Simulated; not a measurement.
# PLu, a composed functional: a self-consistent calculation at fixed positions

Program: an electronic-structure code (development build), plane waves with its own PAW datasets. The cell is a known structure type with other elements put in, then strained and with its atoms displaced. It was generated, and needn't be a real material.

## Input

Lengths are in Å, energies in eV and positions fractional. Keys for the starting density, mixing and convergence are left out.

```yaml
crystal:
  lattice:
    - [0.011949, 2.857843, 2.83802]
    - [2.862252, 0.012917, 2.837051]
    - [2.880231, 2.874853, -0.005062]
  atoms:
    - { symbol: P, position: [0.939845, 0.031754, 0.070217] }
    - { symbol: Lu, position: [0.436984, 0.464012, 0.582299] }
kpoints:
  mp_grid: { grid: [6, 6, 5], shift: [0.5, 0.0, 0.5] }
magnetization:
  spin_polarized: false
scf:
  occupations: { method: methfessel_paxton, width: 0.0303 }
  lower_state_search: "off"
hamiltonian:
  pseudopotentials: { kind: paw }
  xc: { exchange: { pbe: 0.47, slater: 0.53 }, correlation: lda }
basis:
  ecutwfc: 420
```

## Result

- Free energy: -15394.5928 eV per cell, -7697.2964 eV per atom (its zero depends on the PAW datasets)
- Energy extrapolated to zero smearing: -15394.5928 eV per cell
- Valence electrons: 30
- k-points at the start of the run: 90
- Spin: not polarised

Electrons near each atom are the smooth valence density's integral over a sphere (radii in Å: P 1.39, Lu 1.40). The spheres may overlap, only waves up to 11 Å⁻¹ are summed, and the values aren't ionic charges.

| Atom | Electrons |
|---|---|
| P 1 | 4.63 |
| Lu 2 | 22.83 |

Long-wave Fourier components of the smooth valence density, as its integral over the cell times exp(-iG·r), in electrons:

| h k l | d, Å | Re | Im |
|---|---|---|---|
| 0 0 1 | 3.312 | -13.7 | 7.99 |
| 1 1 1 | 3.304 | -15.8 | -2.52 |
| 1 0 0 | 3.286 | -14.6 | -6.13 |
| 0 1 0 | 3.284 | -15.4 | -4.53 |
| 0 1 1 | 2.865 | 17.3 | -5.81 |
| 1 0 1 | 2.860 | 18.2 | -2.12 |
| 1 1 0 | 2.840 | 15.1 | 9.93 |
| 1 1 2 | 2.035 | 12.0 | -5.35 |
| 1 0 -1 | 2.019 | 7.96 | 10.2 |
| 0 1 -1 | 2.017 | 9.64 | 8.63 |
| 1 2 1 | 2.015 | 12.2 | 3.96 |
| 2 1 1 | 2.014 | 11.4 | 6.10 |
| 1 -1 0 | 2.014 | 12.7 | 2.32 |
| 0 1 2 | 1.732 | -7.37 | 7.77 |

This state isn't known to be the ground state.
